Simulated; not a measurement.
# S4Li2Ti2, r2SCAN +U: a self-consistent calculation at fixed positions

Program: an electronic-structure code (development build), plane waves with its own PAW datasets. The cell is a known structure type with other elements put in, at an estimated volume. It was generated, and needn't be a real material.

## Input

Lengths are in Å, energies in eV and positions fractional. Keys for the starting density, mixing and convergence are left out.

```yaml
crystal:
  lattice:
    - [1.65464549, 2.86593004, 0.0]
    - [-1.65464549, 2.86593004, 0.0]
    - [0.0, 0.0, 12.81592986]
  atoms:
    - { symbol: S, position: [0.3333, 0.3334, 0.128] }
    - { symbol: S, position: [0.6666, 0.6667, 0.628] }
    - { symbol: S, position: [0.3333, 0.3334, 0.372] }
    - { symbol: S, position: [0.6667, 0.6667, 0.872] }
    - { symbol: Li, position: [0.0, 0.0, 0.0] }
    - { symbol: Li, position: [0.0, 0.0, 0.5] }
    - { symbol: Ti, position: [0.0, 0.0, 0.25], spin: 1.0 }
    - { symbol: Ti, position: [0.0, 0.0, 0.75], spin: 1.0 }
kpoints:
  mp_grid: { grid: [6, 6, 2], shift: [0.0, 0.0, 0.0] }
magnetization:
  spin_polarized: true
scf:
  occupations: { method: fermi_dirac }
hamiltonian:
  pseudopotentials: { kind: paw }
  xc: r2scan
  hubbard:
    projectors: all-electron-ortho-atomic
    sites: [{ species: Ti, l: d, u_eff: 6.44 }]
basis:
  ecutwfc: 500
```

## Result

- Free energy: -9044.9618 eV per cell, -1130.6202 eV per atom (its zero depends on the PAW datasets)
- Energy extrapolated to zero smearing: -9044.9617 eV per cell
- Valence electrons: 54
- k-points at the start of the run: 40 (the crystal's symmetry wasn't imposed)
- Spin: collinear
- Total spin moment of the cell: about 2.0 μB

Electrons near each atom are the smooth valence density's integral over a sphere (radii in Å: S 1.32, Li 1.40, Ti 1.40). The spheres may overlap, only waves up to 11 Å⁻¹ are summed, and the values aren't ionic charges. The spin moments are the program's own, from other spheres that don't overlap.

| Atom | Electrons | Spin moment, μB |
|---|---|---|
| S 1 | 5.60 | -0.04 |
| S 2 | 5.60 | -0.04 |
| S 3 | 5.60 | -0.04 |
| S 4 | 5.60 | -0.04 |
| Li 5 | 2.89 | 0.00 |
| Li 6 | 2.89 | 0.00 |
| Ti 7 | 10.94 | 0.89 |
| Ti 8 | 10.94 | 0.89 |

Long-wave Fourier components of the smooth valence density, as the integral over the cell of the density times exp(-iG·r), in electrons:

| h k l | d, Å | Re | Im |
|---|---|---|---|
| 0 0 2 | 6.408 | -16.4 | 0.00 |
| 0 0 4 | 3.204 | 6.66 | 0.00 |
| 0 1 0 | 2.866 | 12.7 | 0.00 |
| 1 0 0 | 2.866 | 12.6 | -0.01 |
| 1 1 0 | 2.866 | 12.6 | -0.01 |
| 0 1 1 | 2.797 | -6.07 | 0.00 |
| 0 1 -1 | 2.797 | 6.07 | 0.00 |
| 1 0 1 | 2.797 | -6.08 | 0.09 |
| 1 0 -1 | 2.797 | 6.08 | -0.09 |
| 1 1 1 | 2.797 | 6.08 | -0.09 |
| 1 1 -1 | 2.797 | -6.08 | 0.10 |
| 0 1 2 | 2.616 | -9.39 | 0.00 |
| 0 1 -2 | 2.616 | -9.39 | 0.00 |
| 1 0 2 | 2.616 | -9.27 | 0.01 |

This state isn't known to be the ground state.
